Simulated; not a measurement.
# S6Tl4Sn2, a composed functional: a self-consistent calculation at fixed positions

Program: an electronic-structure code (development build), plane waves with its own PAW datasets. The cell matches entry 1540278 of the Crystallography Open Database, at 0.999 times its volume per atom.

## Input

Lengths are in Å, energies in eV and positions fractional. Keys for the starting density, mixing and convergence are left out.

```yaml
crystal:
  lattice:
    - [11.52063686, 1.91735742, 0.0]
    - [11.52063686, -1.91735742, 0.0]
    - [0.52012787, 0.0, -7.36422177]
  atoms:
    - { symbol: S, position: [0.087, 0.087, 0.9884] }
    - { symbol: S, position: [0.913, 0.913, 0.0116] }
    - { symbol: Tl, position: [0.5059, 0.5059, 0.7475] }
    - { symbol: Tl, position: [0.4941, 0.4941, 0.2525] }
    - { symbol: Tl, position: [0.3364, 0.3364, 0.7875] }
    - { symbol: Tl, position: [0.6636, 0.6636, 0.2125] }
    - { symbol: Sn, position: [0.1491, 0.1491, 0.7188] }
    - { symbol: Sn, position: [0.8509, 0.8509, 0.2812] }
    - { symbol: S, position: [0.0894, 0.0894, 0.472] }
    - { symbol: S, position: [0.9106, 0.9106, 0.528] }
    - { symbol: S, position: [0.7141, 0.7141, 0.712] }
    - { symbol: S, position: [0.2859, 0.2859, 0.288] }
kpoints:
  mp_grid: { grid: [5, 5, 3], shift: [0.5, 0.5, 0.5] }
magnetization:
  spin_polarized: false
scf:
  occupations: { method: methfessel_paxton, width: 0.1084 }
  lower_state_search: "off"
hamiltonian:
  pseudopotentials: { kind: paw }
  xc: { exchange: { slater: 0.51, rpbe: 0.49 }, correlation: pbe }
basis:
  ecutwfc: 420
```

## Result

- Free energy: -62130.1191 eV per cell, -5177.5099 eV per atom (its zero depends on the PAW datasets)
- Energy extrapolated to zero smearing: -62130.1191 eV per cell
- Valence electrons: 116
- k-points at the start of the run: 24
- Spin: not polarised

Electrons near each atom are the smooth valence density's integral over a sphere (radii in Å: S 1.32, Tl 1.40, Sn 1.40). The spheres may overlap, only waves up to 11 Å⁻¹ are summed, and the values aren't ionic charges.

| Atom | Electrons |
|---|---|
| S 1 | 5.24 |
| S 2 | 5.24 |
| Tl 3 | 11.13 |
| Tl 4 | 11.13 |
| Tl 5 | 11.14 |
| Tl 6 | 11.14 |
| Sn 7 | 12.43 |
| Sn 8 | 12.43 |
| S 9 | 5.24 |
| S 10 | 5.24 |
| S 11 | 5.29 |
| S 12 | 5.29 |

Long-wave Fourier components of the smooth valence density, as its integral over the cell times exp(-iG·r), in electrons:

| h k l | d, Å | Re | Im |
|---|---|---|---|
| 1 1 0 | 11.492 | 5.09 | 0.00 |
| 0 0 1 | 7.364 | -2.20 | 0.00 |
| 1 1 1 | 6.409 | 9.57 | 0.00 |
| 1 1 -1 | 6.011 | -7.22 | 0.00 |
| 2 2 0 | 5.746 | -15.9 | 0.00 |
| 2 2 1 | 4.693 | -0.99 | 0.00 |
| 2 2 -1 | 4.383 | 0.25 | 0.00 |
| 3 3 0 | 3.831 | 32.9 | 0.00 |
| 0 1 0 | 3.782 | -3.84 | 0.00 |
| 1 0 0 | 3.782 | -3.84 | 0.00 |
| 0 0 2 | 3.682 | -41.0 | 0.00 |
| 1 1 2 | 3.581 | -4.71 | 0.00 |
| 3 3 1 | 3.501 | 1.65 | 0.00 |
| 1 1 -2 | 3.437 | 17.7 | 0.00 |

This state isn't known to be the ground state.
